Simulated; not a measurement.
# KCrF6Cs2, a composed functional: a self-consistent calculation at fixed positions

Program: an electronic-structure code (development build), plane waves with its own PAW datasets. The cell matches entry 1532263 of the Crystallography Open Database, at 0.976 times its volume per atom.

## Input

Lengths are in Å, energies in eV and positions fractional. Keys for the starting density, mixing and convergence are left out.

```yaml
crystal:
  lattice:
    - [0.0, 4.46518, 4.46518]
    - [4.46518, 0.0, 4.46518]
    - [4.46518, 4.46518, 0.0]
  atoms:
    - { symbol: K, position: [0.5, 0.5, 0.5] }
    - { symbol: Cr, position: [0.0, 0.0, 0.0] }
    - { symbol: F, position: [0.785, 0.215, 0.215] }
    - { symbol: F, position: [0.215, 0.785, 0.215] }
    - { symbol: F, position: [0.215, 0.785, 0.785] }
    - { symbol: F, position: [0.785, 0.215, 0.785] }
    - { symbol: F, position: [0.215, 0.215, 0.785] }
    - { symbol: F, position: [0.785, 0.785, 0.215] }
    - { symbol: Cs, position: [0.25, 0.25, 0.25] }
    - { symbol: Cs, position: [0.75, 0.75, 0.75] }
kpoints:
  mp_grid: { grid: [4, 4, 4], shift: [0.0, 0.0, 0.0] }
magnetization:
  spin_polarized: false
scf:
  occupations: { method: gaussian, width: 0.149 }
  lower_state_search: "off"
hamiltonian:
  pseudopotentials: { kind: paw }
  xc: { exchange: r2scan, correlation: pbesol }
basis:
  ecutwfc: 500
```

## Result

- Free energy: -21203.4018 eV per cell, -2120.3402 eV per atom (its zero depends on the PAW datasets)
- Energy extrapolated to zero smearing: -21203.2781 eV per cell
- Valence electrons: 83
- k-points at the start of the run: 8
- Spin: not polarised

Electrons near each atom are the smooth valence density's integral over a sphere (radii in Å: K 1.40, Cr 1.40, F 0.96, Cs 1.40). The spheres may overlap, only waves up to 11 Å⁻¹ are summed, and the values aren't ionic charges.

| Atom | Electrons |
|---|---|
| K 1 | 7.91 |
| Cr 2 | 14.24 |
| F 3 | 6.77 |
| F 4 | 6.77 |
| F 5 | 6.77 |
| F 6 | 6.77 |
| F 7 | 6.77 |
| F 8 | 6.77 |
| Cs 9 | 6.70 |
| Cs 10 | 6.70 |

Long-wave Fourier components of the smooth valence density, as its integral over the cell times exp(-iG·r), in electrons:

| h k l | d, Å | Re | Im |
|---|---|---|---|
| 0 0 1 | 5.156 | 13.2 | 0.00 |
| 0 1 0 | 5.156 | 13.2 | 0.00 |
| 1 0 0 | 5.156 | 13.2 | 0.00 |
| 1 1 1 | 5.156 | 13.2 | 0.00 |
| 0 1 1 | 4.465 | 21.3 | 0.00 |
| 1 0 1 | 4.465 | 21.3 | 0.00 |
| 1 1 0 | 4.465 | 21.3 | 0.00 |
| 0 1 -1 | 3.157 | 12.1 | 0.00 |
| 1 0 -1 | 3.157 | 12.1 | 0.00 |
| 1 1 2 | 3.157 | 12.1 | 0.00 |
| 1 -1 0 | 3.157 | 12.1 | 0.00 |
| 1 2 1 | 3.157 | 12.1 | 0.00 |
| 2 1 1 | 3.157 | 12.1 | 0.00 |
| 1 1 -1 | 2.693 | 2.16 | 0.00 |

This state isn't known to be the ground state.
